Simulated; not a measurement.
# La2Si4Al, PBE: a self-consistent calculation at fixed positions

Program: an electronic-structure code (development build), plane waves with its own PAW datasets. The cell is a crystal's, with a point defect. It was generated, and needn't be a real material.

## Input

Lengths are in Å, energies in eV and positions fractional. Keys for the starting density, mixing and convergence are left out.

```yaml
crystal:
  lattice:
    - [2.177519, 3.674079, -0.027296]
    - [-2.143975, 3.654713, 0.017501]
    - [-0.122104, -0.015414, 11.303402]
  atoms:
    - { symbol: La, position: [0.995939, 0.036819, 0.201949] }
    - { symbol: La, position: [0.014978, 0.022496, 0.812954] }
    - { symbol: Si, position: [0.326849, 0.376469, 0.004953] }
    - { symbol: Si, position: [0.704084, 0.701262, 0.023333] }
    - { symbol: Si, position: [0.388164, 0.322264, 0.368848] }
    - { symbol: Si, position: [0.624188, 0.637096, 0.63812] }
    - { symbol: Al, position: [0.664513, 0.659569, 0.420197] }
kpoints:
  mp_grid: { grid: [5, 5, 2], shift: [0.0, 0.5, 0.5] }
magnetization:
  spin_polarized: false
scf:
  occupations: { method: fermi_dirac }
  lower_state_search: "off"
hamiltonian:
  pseudopotentials: { kind: paw }
  xc: pbe
basis:
  ecutwfc: 420
```

## Result

- Free energy: -15582.3369 eV per cell, -2226.0481 eV per atom (its zero depends on the PAW datasets)
- Energy extrapolated to zero smearing: -15582.2605 eV per cell
- Valence electrons: 41
- k-points at the start of the run: 25
- Spin: not polarised

Electrons near each atom are the smooth valence density's integral over a sphere (radii in Å: La 1.40, Si 1.40, Al 1.40). The spheres may overlap, only waves up to 11 Å⁻¹ are summed, and the values aren't ionic charges.

| Atom | Electrons |
|---|---|
| La 1 | 8.24 |
| La 2 | 8.18 |
| Si 3 | 3.35 |
| Si 4 | 3.37 |
| Si 5 | 3.34 |
| Si 6 | 3.00 |
| Al 7 | 2.18 |

Long-wave Fourier components of the smooth valence density, as its integral over the cell times exp(-iG·r), in electrons:

| h k l | d, Å | Re | Im |
|---|---|---|---|
| 0 0 1 | 11.302 | 6.95 | -2.16 |
| 0 0 2 | 5.651 | -6.26 | 1.73 |
| 0 0 3 | 3.767 | -3.33 | -0.69 |
| 1 0 0 | 3.737 | 6.46 | 0.66 |
| 0 1 0 | 3.707 | 6.37 | -1.08 |
| 1 1 0 | 3.664 | 7.50 | -2.49 |
| 1 0 -1 | 3.569 | 4.81 | -0.87 |
| 0 1 1 | 3.540 | 1.45 | -0.68 |
| 1 0 1 | 3.527 | 3.79 | -0.52 |
| 0 1 -1 | 3.505 | 5.20 | -0.56 |
| 1 1 -1 | 3.488 | 0.25 | 0.10 |
| 1 1 1 | 3.483 | 4.22 | 0.90 |
| 1 0 -2 | 3.145 | -9.02 | 0.13 |
| 0 1 2 | 3.124 | -5.80 | 2.46 |

This state isn't known to be the ground state.
